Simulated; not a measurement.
# K2Ag2Tb2Se6, r2SCAN: a self-consistent calculation at fixed positions

Program: an electronic-structure code (development build), plane waves with its own PAW datasets. The cell is a known structure type with other elements put in, at an estimated volume. It was generated, and needn't be a real material.

## Input

Lengths are in Å, energies in eV and positions fractional. Keys for the starting density, mixing and convergence are left out.

```yaml
crystal:
  lattice:
    - [4.255545, 0.0, 0.0]
    - [2.127773, -7.335899, 0.0]
    - [0.0, 0.0, -10.930694]
  atoms:
    - { symbol: K, position: [0.74013, 0.51974, 0.75] }
    - { symbol: K, position: [0.25987, 0.48026, 0.25] }
    - { symbol: Ag, position: [0.4537, 0.0926, 0.75] }
    - { symbol: Ag, position: [0.5463, 0.9074, 0.25] }
    - { symbol: Tb, position: [0.0, 0.0, 0.0] }
    - { symbol: Tb, position: [0.0, 0.0, 0.5] }
    - { symbol: Se, position: [0.06374, 0.87252, 0.75] }
    - { symbol: Se, position: [0.93626, 0.12748, 0.25] }
    - { symbol: Se, position: [0.37303, 0.25394, 0.96115] }
    - { symbol: Se, position: [0.62697, 0.74606, 0.46115] }
    - { symbol: Se, position: [0.62697, 0.74606, 0.03885] }
    - { symbol: Se, position: [0.37303, 0.25394, 0.53885] }
kpoints:
  mp_grid: { grid: [5, 3, 2], shift: [0.0, 0.5, 0.5] }
magnetization:
  spin_polarized: false
scf:
  occupations: { method: fermi_dirac }
  lower_state_search: standard
hamiltonian:
  pseudopotentials: { kind: paw }
  xc: r2scan
basis:
  ecutwfc: 500
```

## Result

- Free energy: -71079.4397 eV per cell, -5923.2866 eV per atom (its zero depends on the PAW datasets)
- Energy extrapolated to zero smearing: -71079.2835 eV per cell
- Valence electrons: 190
- k-points at the start of the run: 8
- Spin: not polarised

Electrons near each atom are the smooth valence density's integral over a sphere (radii in Å: K 1.40, Ag 1.40, Tb 1.40, Se 1.40). The spheres may overlap, only waves up to 11 Å⁻¹ are summed, and the values aren't ionic charges.

| Atom | Electrons |
|---|---|
| K 1 | 7.80 |
| K 2 | 7.80 |
| Ag 3 | 18.10 |
| Ag 4 | 18.10 |
| Tb 5 | 16.73 |
| Tb 6 | 16.73 |
| Se 7 | 15.08 |
| Se 8 | 15.08 |
| Se 9 | 15.05 |
| Se 10 | 15.05 |
| Se 11 | 15.05 |
| Se 12 | 15.05 |

Long-wave Fourier components of the smooth valence density, as its integral over the cell times exp(-iG·r), in electrons:

| h k l | d, Å | Re | Im |
|---|---|---|---|
| 0 1 0 | 7.336 | 67.1 | 0.00 |
| 0 1 1 | 6.091 | 10.1 | 0.00 |
| 0 1 -1 | 6.091 | -10.1 | 0.00 |
| 0 0 2 | 5.465 | 5.87 | 0.00 |
| 0 1 2 | 4.383 | -3.55 | 0.00 |
| 0 1 -2 | 4.383 | -3.55 | 0.00 |
| 1 1 0 | 4.087 | -13.9 | 0.00 |
| 1 0 0 | 4.087 | -13.9 | 0.00 |
| 1 1 1 | 3.828 | -14.7 | 0.00 |
| 1 1 -1 | 3.828 | 14.7 | 0.00 |
| 1 0 1 | 3.828 | 14.7 | 0.00 |
| 1 0 -1 | 3.828 | -14.7 | 0.00 |
| 0 2 0 | 3.668 | -0.66 | 0.00 |
| 0 2 1 | 3.477 | 3.83 | 0.00 |

This state isn't known to be the ground state.
